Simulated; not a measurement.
# Ge2Cd2Ba, a composed functional: a self-consistent calculation at fixed positions

Program: an electronic-structure code (development build), plane waves with its own PAW datasets. The cell is strained, with displaced atoms. It was generated, and needn't be a real material.

## Input

Lengths are in Å, energies in eV and positions fractional. Keys for the starting density, mixing and convergence are left out.

```yaml
crystal:
  lattice:
    - [-1.0e-06, 4.751095, -3.0e-06]
    - [4.751582, -1.0e-06, 0.000177]
    - [2.375575, 2.375551, -5.809734]
  atoms:
    - { symbol: Ge, position: [0.391371, 0.398487, 0.234307] }
    - { symbol: Ge, position: [0.600716, 0.583243, 0.825541] }
    - { symbol: Cd, position: [0.758214, 0.252436, 0.4655] }
    - { symbol: Cd, position: [0.253398, 0.776646, 0.491454] }
    - { symbol: Ba, position: [0.01912, 0.99518, 0.995046] }
kpoints:
  mp_grid: { grid: [4, 4, 3], shift: [0.0, 0.0, 0.5] }
magnetization:
  spin_polarized: false
scf:
  occupations: { method: cold, width: 0.1788 }
  lower_state_search: "off"
hamiltonian:
  pseudopotentials: { kind: paw }
  xc: { exchange: { rpw86: 0.72, pbe: 0.28 }, correlation: pbe }
basis:
  ecutwfc: 420
```

## Result

- Free energy: -31203.0776 eV per cell, -6240.6155 eV per atom (its zero depends on the PAW datasets)
- Energy extrapolated to zero smearing: -31203.0745 eV per cell
- Valence electrons: 78
- k-points at the start of the run: 26
- Spin: not polarised

Electrons near each atom are the smooth valence density's integral over a sphere (radii in Å: Ge 1.40, Cd 1.40, Ba 1.40). The spheres may overlap, only waves up to 11 Å⁻¹ are summed, and the values aren't ionic charges.

| Atom | Electrons |
|---|---|
| Ge 1 | 13.06 |
| Ge 2 | 12.92 |
| Cd 3 | 18.75 |
| Cd 4 | 18.72 |
| Ba 5 | 7.40 |

Long-wave Fourier components of the smooth valence density, as its integral over the cell times exp(-iG·r), in electrons:

| h k l | d, Å | Re | Im |
|---|---|---|---|
| 0 0 1 | 5.810 | -20.9 | -5.80 |
| 0 1 0 | 4.398 | -11.1 | -1.14 |
| 0 1 1 | 4.398 | -16.9 | 2.41 |
| 1 0 1 | 4.398 | -10.6 | 2.73 |
| 1 0 0 | 4.398 | -12.1 | -1.14 |
| 1 -1 0 | 3.360 | -4.21 | -2.86 |
| 1 1 1 | 3.360 | -4.10 | -2.62 |
| 0 1 -1 | 3.002 | 9.02 | 1.32 |
| 0 1 2 | 3.002 | 17.2 | -1.00 |
| 1 0 2 | 3.002 | 5.64 | -3.35 |
| 1 0 -1 | 3.002 | 7.71 | 1.42 |
| 1 -1 1 | 2.909 | 35.6 | 3.10 |
| 1 1 0 | 2.909 | 35.5 | -3.11 |
| 1 1 2 | 2.908 | 32.9 | 2.23 |

This state isn't known to be the ground state.
